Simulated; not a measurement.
# Sr4H8, PBE: a self-consistent calculation at fixed positions

Program: an electronic-structure code (development build), plane waves with its own PAW datasets. The cell is a crystal's, with a point defect. It was generated, and needn't be a real material.

## Input

Lengths are in Å, energies in eV and positions fractional. Keys for the starting density, mixing and convergence are left out.

```yaml
crystal:
  lattice:
    - [6.077128, -0.273674, 0.046019]
    - [-0.165943, 3.959209, -0.06999]
    - [0.052834, -0.132522, 7.450821]
  atoms:
    - { symbol: Sr, position: [0.252875, 0.257707, 0.878366] }
    - { symbol: Sr, position: [0.215281, 0.786975, 0.400257] }
    - { symbol: Sr, position: [0.75026, 0.229765, 0.584382] }
    - { symbol: H, position: [0.710294, 0.724771, 0.130907] }
    - { symbol: H, position: [0.623606, 0.26456, 0.897055] }
    - { symbol: H, position: [0.872581, 0.744011, 0.417766] }
    - { symbol: H, position: [0.09924, 0.252002, 0.611417] }
    - { symbol: H, position: [0.344282, 0.824916, 0.049858] }
    - { symbol: Sr, position: [0.025103, 0.22359, 0.165016] }
    - { symbol: H, position: [0.486097, 0.622514, 0.705657] }
    - { symbol: H, position: [0.591432, 0.232991, 0.341817] }
    - { symbol: H, position: [0.956608, 0.772218, 0.857213] }
kpoints:
  mp_grid: { grid: [3, 5, 3], shift: [0.5, 0.0, 0.5] }
magnetization:
  spin_polarized: false
scf:
  occupations: { method: fermi_dirac }
  lower_state_search: "off"
hamiltonian:
  pseudopotentials: { kind: paw }
  xc: pbe
basis:
  ecutwfc: 420
```

## Result

- Free energy: -14300.0003 eV per cell, -1191.6667 eV per atom (its zero depends on the PAW datasets)
- Energy extrapolated to zero smearing: -14299.9730 eV per cell
- Valence electrons: 48
- k-points at the start of the run: 23
- Spin: not polarised

Electrons near each atom are the smooth valence density's integral over a sphere (radii in Å: Sr 1.40, H 0.66). The spheres may overlap, only waves up to 11 Å⁻¹ are summed, and the values aren't ionic charges.

| Atom | Electrons |
|---|---|
| Sr 1 | 8.23 |
| Sr 2 | 8.17 |
| Sr 3 | 8.16 |
| H 4 | 0.53 |
| H 5 | 0.60 |
| H 6 | 0.68 |
| H 7 | 0.68 |
| H 8 | 0.61 |
| Sr 9 | 8.20 |
| H 10 | 0.61 |
| H 11 | 0.62 |
| H 12 | 0.57 |

Long-wave Fourier components of the smooth valence density, as the integral over the cell of the density times exp(-iG·r), in electrons:

| h k l | d, Å | Re | Im |
|---|---|---|---|
| 0 0 1 | 7.447 | -3.03 | -1.42 |
| 1 0 0 | 6.060 | 8.36 | -7.03 |
| 1 0 1 | 4.729 | -1.49 | -12.1 |
| 1 0 -1 | 4.672 | 3.49 | 0.29 |
| 0 1 0 | 3.946 | 2.61 | -10.6 |
| 0 0 2 | 3.723 | 2.36 | 1.75 |
| 0 1 -1 | 3.538 | -6.40 | -2.86 |
| 1 -1 0 | 3.446 | -2.14 | 2.23 |
| 0 1 1 | 3.438 | 4.63 | -6.79 |
| 1 0 2 | 3.190 | 10.2 | -2.51 |
| 1 1 0 | 3.183 | 5.13 | -3.42 |
| 1 -1 1 | 3.172 | 12.3 | 5.72 |
| 1 0 -2 | 3.155 | -12.4 | 3.73 |
| 1 -1 -1 | 3.084 | 9.36 | 0.14 |

This state isn't known to be the ground state.
